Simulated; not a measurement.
# Fe2N2Li2, PBEsol with spin-orbit coupling: a self-consistent calculation at fixed positions

Program: an electronic-structure code (development build), plane waves with its own PAW datasets. The cell is a known structure type with other elements put in, at an estimated volume. It was generated, and needn't be a real material.

## Input

Lengths are in Å, energies in eV and positions fractional. Keys for the starting density, mixing and convergence are left out.

```yaml
crystal:
  lattice:
    - [3.84726, 6.663642, 0.0]
    - [-1.92363, 3.331821, 0.0]
    - [0.0, 0.0, 3.624082]
  atoms:
    - { symbol: Fe, position: [0.33335, 0.6666, 0.0], spin: 4, spin_axis: [0.0, 0.0, 1.0] }
    - { symbol: Fe, position: [0.83335, 0.6666, 0.0], spin: 4, spin_axis: [0.0, 0.0, 1.0] }
    - { symbol: "N", position: [0.33335, 0.6666, 0.5] }
    - { symbol: "N", position: [0.83335, 0.6666, 0.5] }
    - { symbol: Li, position: [0.0, 0.0, 0.5] }
    - { symbol: Li, position: [0.5, 0.0, 0.5] }
kpoints:
  mp_grid: { grid: [3, 5, 5], shift: [0.5, 0.5, 0.0] }
magnetization:
  noncollinear: true
  spin_orbit: true
scf:
  occupations: { method: fermi_dirac }
hamiltonian:
  pseudopotentials: { kind: paw_fr }
  xc: pbesol
basis:
  ecutwfc: 420
```

## Result

- Free energy: -10060.1201 eV per cell, -1676.6867 eV per atom (its zero depends on the PAW datasets)
- Energy extrapolated to zero smearing: -10060.0243 eV per cell
- Valence electrons: 48
- k-points at the start of the run: 45
- Spin: spinor wavefunctions
- Total spin moment of the cell: about (0.0, 0.0, 4.8) μB

Electrons near each atom are the smooth valence density's integral over a sphere (radii in Å: Fe 1.40, N 1.02, Li 1.40). The spheres may overlap, only waves up to 11 Å⁻¹ are summed, and the values aren't ionic charges. The spin moments are the program's own, under a smooth weight round each atom that overlaps its neighbours', so an atom can show some of a neighbour's spin and they needn't add up to the total.

| Atom | Electrons | Spin moment (x, y, z), μB |
|---|---|---|
| Fe 1 | 16.01 | 0.00, 0.00, 2.23 |
| Fe 2 | 16.01 | 0.00, 0.00, 2.23 |
| N 3 | 4.84 | 0.00, 0.00, 0.28 |
| N 4 | 4.84 | 0.00, 0.00, 0.28 |
| Li 5 | 2.83 | 0.00, 0.00, 0.00 |
| Li 6 | 2.83 | 0.00, 0.00, 0.00 |

Long-wave Fourier components of the smooth valence density, as its integral over the cell times exp(-iG·r), in electrons:

| h k l | d, Å | Re | Im |
|---|---|---|---|
| 0 0 1 | 3.624 | 12.9 | 0.00 |
| 2 0 0 | 3.332 | -11.7 | 27.1 |
| 0 1 0 | 3.332 | -11.7 | 27.0 |
| 2 1 0 | 3.332 | -11.7 | -27.1 |
| 2 0 1 | 2.453 | -10.5 | 12.5 |
| 2 0 -1 | 2.453 | -10.5 | 12.5 |
| 0 1 1 | 2.453 | -10.5 | 12.5 |
| 0 1 -1 | 2.453 | -10.5 | 12.5 |
| 2 1 1 | 2.453 | -10.5 | -12.5 |
| 2 1 -1 | 2.453 | -10.5 | -12.5 |
| 2 -1 0 | 1.924 | 22.9 | -0.01 |
| 4 1 0 | 1.924 | 22.9 | 0.00 |
| 2 2 0 | 1.924 | 22.9 | 0.01 |
| 0 0 2 | 1.812 | 20.9 | 0.00 |

This state isn't known to be the ground state.
